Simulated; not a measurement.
# CeCo2B2, a composed functional: a self-consistent calculation at fixed positions

Program: an electronic-structure code (development build), plane waves with its own PAW datasets. The cell is a known structure type with other elements put in, at an estimated volume. It was generated, and needn't be a real material.

## Input

Lengths are in Å, energies in eV and positions fractional. Keys for the starting density, mixing and convergence are left out.

```yaml
crystal:
  lattice:
    - [0.0, 3.609352, 0.0]
    - [3.609352, 0.0, 0.0]
    - [1.804676, 1.804676, -4.823842]
  atoms:
    - { symbol: Ce, position: [0.0, 0.0, 0.0] }
    - { symbol: Co, position: [0.75, 0.25, 0.5] }
    - { symbol: Co, position: [0.25, 0.75, 0.5] }
    - { symbol: B, position: [0.375, 0.375, 0.25] }
    - { symbol: B, position: [0.625, 0.625, 0.75] }
kpoints:
  mp_grid: { grid: [3, 3, 2], shift: [0, 0, 0] }
magnetization:
  spin_polarized: false
scf:
  occupations: { method: fermi_dirac }
hamiltonian:
  pseudopotentials: { kind: paw }
  xc: { exchange: pbe, correlation: pbe, exx: { coeff: 0.392 } }
basis:
  ecutwfc: 420
```

## Result

The hybrid ran on the mesh above. Its free energy and density were then corrected to a 5×5×4 mesh, by adding the change that a PBE run showed between the two meshes.

- Free energy: -17137.0031 eV per cell, -3427.4006 eV per atom (its zero depends on the PAW datasets)
- Valence electrons: 52
- k-points at the start of the run: 8
- Spin: not polarised

Electrons near each atom are the smooth valence density's integral over a sphere (radii in Å: Ce 1.40, Co 1.39, B 1.15). The spheres may overlap, only waves up to 11 Å⁻¹ are summed, and the values aren't ionic charges.

| Atom | Electrons |
|---|---|
| Ce 1 | 9.22 |
| Co 2 | 17.17 |
| Co 3 | 17.17 |
| B 4 | 2.70 |
| B 5 | 2.70 |

Long-wave Fourier components of the smooth valence density, as its integral over the cell times exp(-iG·r), in electrons:

| h k l | d, Å | Re | Im |
|---|---|---|---|
| 0 0 1 | 4.824 | -22.2 | 0.00 |
| 0 1 0 | 3.381 | 3.07 | 0.00 |
| 0 1 1 | 3.381 | 3.07 | 0.00 |
| 1 0 0 | 3.381 | 3.07 | 0.00 |
| 1 0 1 | 3.381 | 3.07 | 0.00 |
| 1 1 1 | 2.552 | -18.0 | 0.00 |
| 1 -1 0 | 2.552 | -18.0 | 0.00 |
| 0 0 2 | 2.412 | 22.9 | 0.00 |
| 0 1 2 | 2.401 | 3.76 | 0.00 |
| 0 1 -1 | 2.401 | 3.76 | 0.00 |
| 1 0 2 | 2.401 | 3.76 | 0.00 |
| 1 0 -1 | 2.401 | 3.76 | 0.00 |
| 1 1 0 | 2.256 | 23.2 | 0.00 |
| 1 1 2 | 2.256 | 23.2 | 0.00 |

This state isn't known to be the ground state.
